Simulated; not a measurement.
# Sr4Cu2O6, r2SCAN +U: a self-consistent calculation at fixed positions

Program: an electronic-structure code (development build), plane waves with its own PAW datasets. The cell matches entry 2002247 of the Crystallography Open Database, at 0.986 times its volume per atom.

## Input

Lengths are in Å, energies in eV and positions fractional. Keys for the starting density, mixing and convergence are left out.

```yaml
crystal:
  lattice:
    - [-12.62620703, 3.89294782, 3.46802739]
    - [6.31310351, -1.94647391, 1.73401369]
    - [6.31310351, 1.94647391, -1.73401369]
  atoms:
    - { symbol: Sr, position: [0.25, 0.3524, 0.8524] }
    - { symbol: Sr, position: [0.75, 0.3524, 0.8524] }
    - { symbol: Sr, position: [0.25, 0.6476, 0.1476] }
    - { symbol: Sr, position: [0.75, 0.6476, 0.1476] }
    - { symbol: Cu, position: [0.25, 0.0, 0.5] }
    - { symbol: Cu, position: [0.75, 0.0, 0.5] }
    - { symbol: O, position: [0.25, 0.154, 0.654] }
    - { symbol: O, position: [0.75, 0.154, 0.654] }
    - { symbol: O, position: [0.25, 0.846, 0.346] }
    - { symbol: O, position: [0.75, 0.846, 0.346] }
    - { symbol: O, position: [0.0, 0.0, 0.0] }
    - { symbol: O, position: [0.5, 0.0, 0.0] }
kpoints:
  mp_grid: { grid: [4, 5, 5], shift: [0.0, 0.5, 0.5] }
magnetization:
  spin_polarized: true
scf:
  occupations: { method: gaussian, width: 0.066 }
hamiltonian:
  pseudopotentials: { kind: paw }
  xc: r2scan
  hubbard:
    projectors: all-electron-ortho-atomic
    sites:
      - { species: Cu, l: d, u_eff: 5.89 }
      - { species: O, l: p, u_eff: 4.83 }
basis:
  ecutwfc: 500
```

## Result

- Free energy: -30897.1856 eV per cell, -2574.7655 eV per atom (its zero depends on the PAW datasets)
- Energy extrapolated to zero smearing: -30897.1856 eV per cell
- Valence electrons: 114
- k-points at the start of the run: 51 (the crystal's symmetry wasn't imposed)
- Spin: collinear
- Total spin moment of the cell: about 0.0 μB

Electrons near each atom are the smooth valence density's integral over a sphere (radii in Å: Sr 1.40, Cu 1.40, O 0.95). The spheres may overlap, only waves up to 11 Å⁻¹ are summed, and the values aren't ionic charges. The spin moments are the program's own, from other spheres that don't overlap.

| Atom | Electrons | Spin moment, μB |
|---|---|---|
| Sr 1 | 8.12 | 0.00 |
| Sr 2 | 8.12 | 0.00 |
| Sr 3 | 8.12 | 0.00 |
| Sr 4 | 8.12 | 0.00 |
| Cu 5 | 19.07 | 0.70 |
| Cu 6 | 19.07 | -0.70 |
| O 7 | 5.76 | 0.07 |
| O 8 | 5.76 | -0.07 |
| O 9 | 5.76 | 0.07 |
| O 10 | 5.76 | -0.07 |
| O 11 | 5.80 | 0.00 |
| O 12 | 5.80 | 0.00 |

Long-wave Fourier components of the smooth valence density, as its integral over the cell times exp(-iG·r), in electrons:

| h k l | d, Å | Re | Im |
|---|---|---|---|
| 2 -1 -1 | 6.313 | 29.4 | 0.00 |
| 2 -1 0 | 3.720 | -18.6 | 0.00 |
| 0 0 1 | 3.720 | -18.6 | 0.00 |
| 2 0 -1 | 3.344 | 38.6 | 0.00 |
| 0 1 0 | 3.344 | 38.6 | 0.00 |
| 4 -2 -2 | 3.157 | 7.67 | 0.00 |
| 4 -2 -1 | 2.858 | -18.1 | 0.00 |
| 2 -1 -2 | 2.858 | -18.1 | 0.00 |
| 4 -1 -2 | 2.676 | 34.4 | 0.00 |
| 2 -2 -1 | 2.676 | 34.4 | 0.00 |
| 2 0 0 | 2.590 | -50.6 | 0.00 |
| 0 1 -1 | 2.590 | -50.6 | 0.00 |
| 4 -1 -1 | 2.396 | -8.66 | 0.00 |
| 0 1 1 | 2.396 | -8.66 | 0.00 |

This state isn't known to be the ground state.
